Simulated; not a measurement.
# SrMgC2O6, a composed functional: a self-consistent calculation at fixed positions

Program: an electronic-structure code (development build), plane waves with its own PAW datasets. The cell is a known structure type with other elements put in, at an estimated volume. It was generated, and needn't be a real material.

## Input

Lengths are in Å, energies in eV and positions fractional. Keys for the starting density, mixing and convergence are left out.

```yaml
crystal:
  lattice:
    - [2.46292, 4.265901, 0.0]
    - [-2.46292, 4.265901, 0.0]
    - [0.0, -2.843934, 5.496686]
  atoms:
    - { symbol: Sr, position: [0.0, 0.0, 0.0] }
    - { symbol: Mg, position: [0.5, 0.5, 0.5] }
    - { symbol: C, position: [0.2435, 0.2435, 0.7305] }
    - { symbol: C, position: [0.7565, 0.7565, 0.2695] }
    - { symbol: O, position: [0.4814, 0.9719, 0.732] }
    - { symbol: O, position: [0.2787, 0.4814, 0.732] }
    - { symbol: O, position: [0.9719, 0.2787, 0.732] }
    - { symbol: O, position: [0.5186, 0.0281, 0.268] }
    - { symbol: O, position: [0.7213, 0.5186, 0.268] }
    - { symbol: O, position: [0.0281, 0.7213, 0.268] }
kpoints:
  mp_grid: { grid: [4, 4, 4], shift: [0.0, 0.0, 0.5] }
magnetization:
  spin_polarized: false
scf:
  occupations: { method: fermi_dirac }
  lower_state_search: "off"
hamiltonian:
  pseudopotentials: { kind: paw }
  xc: { exchange: r2scan, correlation: pbe }
basis:
  ecutwfc: 500
```

## Result

- Free energy: -9403.6462 eV per cell, -940.3646 eV per atom (its zero depends on the PAW datasets)
- Energy extrapolated to zero smearing: -9403.6462 eV per cell
- Valence electrons: 64
- k-points at the start of the run: 12
- Spin: not polarised

Electrons near each atom are the smooth valence density's integral over a sphere (radii in Å: Sr 1.40, Mg 1.40, C 1.06, O 0.95). The spheres may overlap, only waves up to 11 Å⁻¹ are summed, and the values aren't ionic charges.

| Atom | Electrons |
|---|---|
| Sr 1 | 8.09 |
| Mg 2 | 9.12 |
| C 3 | 6.23 |
| C 4 | 6.23 |
| O 5 | 6.07 |
| O 6 | 6.07 |
| O 7 | 6.07 |
| O 8 | 6.07 |
| O 9 | 6.07 |
| O 10 | 6.07 |

Long-wave Fourier components of the smooth valence density, as its integral over the cell times exp(-iG·r), in electrons:

| h k l | d, Å | Re | Im |
|---|---|---|---|
| 0 0 1 | 5.497 | -5.66 | 0.00 |
| 0 1 0 | 4.130 | -3.37 | 0.00 |
| 1 0 0 | 4.130 | -3.37 | 0.00 |
| 1 1 -1 | 4.130 | -3.37 | 0.00 |
| 0 1 -1 | 3.789 | -0.38 | 0.00 |
| 1 0 -1 | 3.789 | -0.38 | 0.00 |
| 1 1 0 | 3.789 | -0.38 | 0.00 |
| 0 1 1 | 2.965 | 23.9 | 0.00 |
| 1 0 1 | 2.965 | 23.9 | 0.00 |
| 1 1 -2 | 2.965 | 23.9 | 0.00 |
| 0 0 2 | 2.748 | -17.6 | 0.00 |
| 0 1 -2 | 2.609 | 1.12 | 0.00 |
| 1 0 -2 | 2.609 | 1.12 | 0.00 |
| 1 1 1 | 2.609 | 1.12 | 0.00 |

This state isn't known to be the ground state.
